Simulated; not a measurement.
# F3Rh, PBE: a self-consistent calculation at fixed positions

Program: an electronic-structure code (development build), plane waves with its own PAW datasets. The system is an isolated atom, molecule or cluster in a periodic box.

## Input

Lengths are in Å, energies in eV and positions fractional. Keys for the starting density, mixing and convergence are left out.

```yaml
crystal:
  lattice:
    - [11.290082, 0.0, 0.0]
    - [0.0, 12.392424, 0.0]
    - [0.0, 0.0, 12.384529]
  atoms:
    - { symbol: F, position: [0.545413961, 0.602226285, 0.501577526] }
    - { symbol: Rh, position: [0.436611566, 0.48336286, 0.540667028] }
    - { symbol: F, position: [0.563388434, 0.397773715, 0.601972716] }
    - { symbol: F, position: [0.462845821, 0.416819068, 0.398027284] }
kpoints:
  mp_grid: { grid: [1, 1, 1], shift: [0.0, 0.0, 0.0] }
magnetization:
  spin_polarized: false
scf:
  occupations: { method: fermi_dirac, width: 0.0362 }
  lower_state_search: "off"
hamiltonian:
  pseudopotentials: { kind: paw }
  xc: pbe
basis:
  ecutwfc: 420
```

## Result

- Free energy: -8821.8351 eV per cell, -2205.4588 eV per atom (its zero depends on the PAW datasets)
- Energy extrapolated to zero smearing: -8821.8351 eV per cell
- Valence electrons: 38
- k-points at the start of the run: 1
- Spin: not polarised

Electrons near each atom are the smooth valence density's integral over a sphere (radii in Å: F 0.96, Rh 1.40). The spheres may overlap, only waves up to 11 Å⁻¹ are summed, and the values aren't ionic charges.

| Atom | Electrons |
|---|---|
| F 1 | 6.56 |
| Rh 2 | 15.98 |
| F 3 | 6.58 |
| F 4 | 6.56 |

Long-wave Fourier components of the smooth valence density, as its integral over the cell times exp(-iG·r), in electrons:

| h k l | d, Å | Re | Im |
|---|---|---|---|
| 0 1 0 | 12.392 | -33.3 | -5.21 |
| 0 0 1 | 12.384 | -33.8 | 4.02 |
| 1 0 0 | 11.290 | -34.7 | -2.91 |
| 0 1 1 | 8.760 | 30.5 | -0.08 |
| 0 1 -1 | 8.760 | 28.9 | 7.12 |
| 1 1 0 | 8.346 | 29.4 | 8.19 |
| 1 -1 0 | 8.346 | 31.3 | -1.21 |
| 1 0 1 | 8.343 | 29.8 | -0.55 |
| 1 0 -1 | 8.343 | 32.0 | 6.22 |
| 1 1 1 | 6.921 | -25.9 | -2.18 |
| 1 1 -1 | 6.921 | -26.1 | -10.8 |
| 1 -1 1 | 6.921 | -26.9 | 1.57 |
| 1 -1 -1 | 6.921 | -29.5 | -1.97 |
| 0 2 0 | 6.196 | 21.4 | 8.87 |

This state isn't known to be the ground state.
